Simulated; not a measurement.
# V2O8Mo, a composed functional: a self-consistent calculation at fixed positions

Program: an electronic-structure code (development build), plane waves with its own PAW datasets. The cell is disordered. It was generated, and needn't be a real material.

## Input

Lengths are in Å, energies in eV and positions fractional. Keys for the starting density, mixing and convergence are left out.

```yaml
crystal:
  lattice:
    - [5.349161, -0.053675, -0.126999]
    - [-0.362364, 6.387858, 1.020544]
    - [0.024161, 0.245112, 4.604156]
  atoms:
    - { symbol: V, position: [0.664884, 0.492163, 0.137029] }
    - { symbol: V, position: [0.484687, 0.116976, 0.796564] }
    - { symbol: O, position: [0.178528, 0.771707, 0.772362] }
    - { symbol: O, position: [0.933757, 0.618514, 0.553326] }
    - { symbol: O, position: [0.370717, 0.788242, 0.405606] }
    - { symbol: O, position: [0.242452, 0.478369, 0.752358] }
    - { symbol: Mo, position: [0.061449, 0.128538, 0.283726] }
    - { symbol: O, position: [0.927955, 0.309702, 0.706153] }
    - { symbol: O, position: [0.130231, 0.627934, 0.191717] }
    - { symbol: O, position: [0.671782, 0.789524, 0.659379] }
    - { symbol: O, position: [0.925353, 0.967072, 0.82865] }
kpoints:
  mp_grid: { grid: [4, 3, 4], shift: [0.5, 0.0, 0.0] }
magnetization:
  spin_polarized: false
scf:
  occupations: { method: cold, width: 0.0565 }
  lower_state_search: "off"
hamiltonian:
  pseudopotentials: { kind: paw }
  xc: { exchange: r2scan, correlation: pbesol }
basis:
  ecutwfc: 500
```

## Result

- Free energy: -15333.6457 eV per cell, -1393.9678 eV per atom (its zero depends on the PAW datasets)
- Energy extrapolated to zero smearing: -15333.6446 eV per cell
- Valence electrons: 88
- k-points at the start of the run: 24
- Spin: not polarised

Electrons near each atom are the smooth valence density's integral over a sphere (radii in Å: V 1.40, O 0.95, Mo 1.40). The spheres may overlap, only waves up to 11 Å⁻¹ are summed, and the values aren't ionic charges.

| Atom | Electrons |
|---|---|
| V 1 | 11.23 |
| V 2 | 11.30 |
| O 3 | 5.23 |
| O 4 | 5.25 |
| O 5 | 5.27 |
| O 6 | 5.28 |
| Mo 7 | 11.81 |
| O 8 | 5.32 |
| O 9 | 5.26 |
| O 10 | 5.31 |
| O 11 | 5.36 |

Long-wave Fourier components of the smooth valence density, as its integral over the cell times exp(-iG·r), in electrons:

| h k l | d, Å | Re | Im |
|---|---|---|---|
| 0 1 0 | 6.321 | -1.39 | 2.57 |
| 1 0 0 | 5.338 | 8.67 | -2.40 |
| 0 0 1 | 4.508 | -0.86 | 10.2 |
| 1 -1 0 | 4.220 | -3.44 | -3.55 |
| 0 1 1 | 4.097 | -2.96 | 1.50 |
| 1 1 0 | 3.950 | 2.54 | -5.27 |
| 1 0 -1 | 3.452 | -4.22 | 7.28 |
| 1 0 1 | 3.437 | -5.73 | -1.70 |
| 0 1 -1 | 3.354 | -1.50 | -14.2 |
| 1 -1 -1 | 3.327 | 5.90 | 2.00 |
| 1 1 1 | 3.178 | -11.8 | -7.38 |
| 0 2 0 | 3.160 | 1.92 | -12.9 |
| 0 2 1 | 2.886 | 3.68 | -5.33 |
| 1 -1 1 | 2.882 | 0.68 | -15.7 |

This state isn't known to be the ground state.
